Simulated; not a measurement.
# ThSe, a composed functional: a self-consistent calculation at fixed positions

Program: an electronic-structure code (development build), plane waves with its own PAW datasets. The cell is strained, with displaced atoms. It was generated, and needn't be a real material.

## Input

Lengths are in Å, energies in eV and positions fractional. Keys for the starting density, mixing and convergence are left out.

```yaml
crystal:
  lattice:
    - [0.016233, 2.949855, 2.977996]
    - [2.904906, 0.017221, 2.977009]
    - [2.878275, 2.922236, 0.043852]
  atoms:
    - { symbol: Th, position: [0.000167, 0.999366, 0.017448] }
    - { symbol: Se, position: [0.521704, 0.49355, 0.479852] }
kpoints:
  mp_grid: { grid: [3, 3, 3], shift: [0, 0, 0] }
magnetization:
  spin_polarized: false
scf:
  occupations: { method: fermi_dirac }
hamiltonian:
  pseudopotentials: { kind: paw }
  xc: { preset: r2scan0, exx: 0.143 }
basis:
  ecutwfc: 500
```

## Result

The hybrid ran on the mesh above. Its free energy and density were then corrected to a 5×5×5 mesh, by adding the change that an r2SCAN run showed between the two meshes.

- Free energy: -18723.6548 eV per cell, -9361.8274 eV per atom (its zero depends on the PAW datasets)
- Valence electrons: 28
- k-points at the start of the run: 14
- Spin: not polarised

Electrons near each atom are the smooth valence density's integral over a sphere (radii in Å: Th 1.40, Se 1.40). The spheres may overlap, only waves up to 11 Å⁻¹ are summed, and the values aren't ionic charges.

| Atom | Electrons |
|---|---|
| Th 1 | 8.59 |
| Se 2 | 15.43 |

Long-wave Fourier components of the smooth valence density, as the integral over the cell of the density times exp(-iG·r), in electrons:

| h k l | d, Å | Re | Im |
|---|---|---|---|
| 1 1 1 | 3.403 | -7.02 | -0.89 |
| 1 0 0 | 3.378 | -6.91 | 1.61 |
| 0 1 0 | 3.377 | -7.00 | -0.46 |
| 0 0 1 | 3.336 | -6.97 | -2.00 |
| 1 1 0 | 2.955 | 14.4 | -1.02 |
| 1 0 1 | 2.927 | 14.3 | -0.50 |
| 0 1 1 | 2.883 | 13.8 | 1.39 |
| 2 1 1 | 2.096 | 9.41 | -1.00 |
| 1 2 1 | 2.079 | 9.32 | 0.46 |
| 0 1 -1 | 2.064 | 9.21 | -0.56 |
| 1 -1 0 | 2.058 | 9.07 | -1.43 |
| 1 1 2 | 2.050 | 9.04 | 1.02 |
| 1 0 -1 | 2.049 | 8.87 | -1.97 |
| 2 2 1 | 1.791 | -6.38 | 0.36 |

This state isn't known to be the ground state.
